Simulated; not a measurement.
# Pt6Yb2P2, PBE +U: a self-consistent calculation at fixed positions

Program: an electronic-structure code (development build), plane waves with its own PAW datasets. The cell is a known structure type with other elements put in, at an estimated volume. It was generated, and needn't be a real material.

## Input

Lengths are in Å, energies in eV and positions fractional. Keys for the starting density, mixing and convergence are left out.

```yaml
crystal:
  lattice:
    - [5.63313866, 0.0, 0.0]
    - [0.0, 5.63313866, 0.0]
    - [0.0, 0.0, 5.31575555]
  atoms:
    - { symbol: Pt, position: [0.0, 0.5, 0.1451] }
    - { symbol: Pt, position: [0.5, 0.0, 0.8549] }
    - { symbol: Pt, position: [0.25, 0.25, 0.5] }
    - { symbol: Pt, position: [0.25, 0.75, 0.5] }
    - { symbol: Pt, position: [0.75, 0.75, 0.5] }
    - { symbol: Pt, position: [0.75, 0.25, 0.5] }
    - { symbol: Yb, position: [0.0, 0.0, 0.0] }
    - { symbol: Yb, position: [0.5, 0.5, 0.0] }
    - { symbol: P, position: [0.0, 0.5, 0.7211] }
    - { symbol: P, position: [0.5, 0.0, 0.2789] }
kpoints:
  mp_grid: { grid: [3, 3, 4], shift: [0.5, 0.5, 0.5] }
magnetization:
  spin_polarized: true
scf:
  occupations: { method: fermi_dirac, width: 0.0223 }
hamiltonian:
  pseudopotentials: { kind: paw }
  xc: pbe
  hubbard:
    projectors: all-electron-ortho-atomic
    sites: [{ species: Yb, l: f, u: 6.29, j: 0.52 }]
basis:
  ecutwfc: 420
```

## Result

- Free energy: -104246.8017 eV per cell, -10424.6802 eV per atom (its zero depends on the PAW datasets)
- Energy extrapolated to zero smearing: -104246.7933 eV per cell
- Valence electrons: 166
- k-points at the start of the run: 6
- Spin: collinear, with every site's spin moment under 0.01 μB

Electrons near each atom are the smooth valence density's integral over a sphere (radii in Å: Pt 1.40, Yb 1.40, P 1.39). The spheres may overlap, only waves up to 11 Å⁻¹ are summed, and the values aren't ionic charges.

| Atom | Electrons |
|---|---|
| Pt 1 | 17.29 |
| Pt 2 | 17.29 |
| Pt 3 | 17.27 |
| Pt 4 | 17.27 |
| Pt 5 | 17.27 |
| Pt 6 | 17.27 |
| Yb 7 | 22.20 |
| Yb 8 | 22.20 |
| P 9 | 5.62 |
| P 10 | 5.62 |

Long-wave Fourier components of the smooth valence density, as its integral over the cell times exp(-iG·r), in electrons:

| h k l | d, Å | Re | Im |
|---|---|---|---|
| 0 0 1 | 5.316 | -1.54 | 0.00 |
| 1 1 0 | 3.983 | 5.79 | 0.00 |
| 1 -1 0 | 3.983 | 5.79 | 0.00 |
| 0 1 1 | 3.866 | 0.00 | 15.6 |
| 0 1 -1 | 3.866 | 0.00 | -15.6 |
| 1 0 1 | 3.866 | 0.00 | -15.6 |
| 1 0 -1 | 3.866 | 0.00 | 15.6 |
| 1 1 1 | 3.188 | 20.7 | 0.00 |
| 1 1 -1 | 3.188 | 20.7 | 0.00 |
| 1 -1 1 | 3.188 | 20.7 | 0.00 |
| 1 -1 -1 | 3.188 | 20.7 | 0.00 |
| 0 2 0 | 2.817 | 14.4 | 0.00 |
| 2 0 0 | 2.817 | 14.4 | 0.00 |
| 0 0 2 | 2.658 | 61.8 | 0.00 |

This state isn't known to be the ground state.
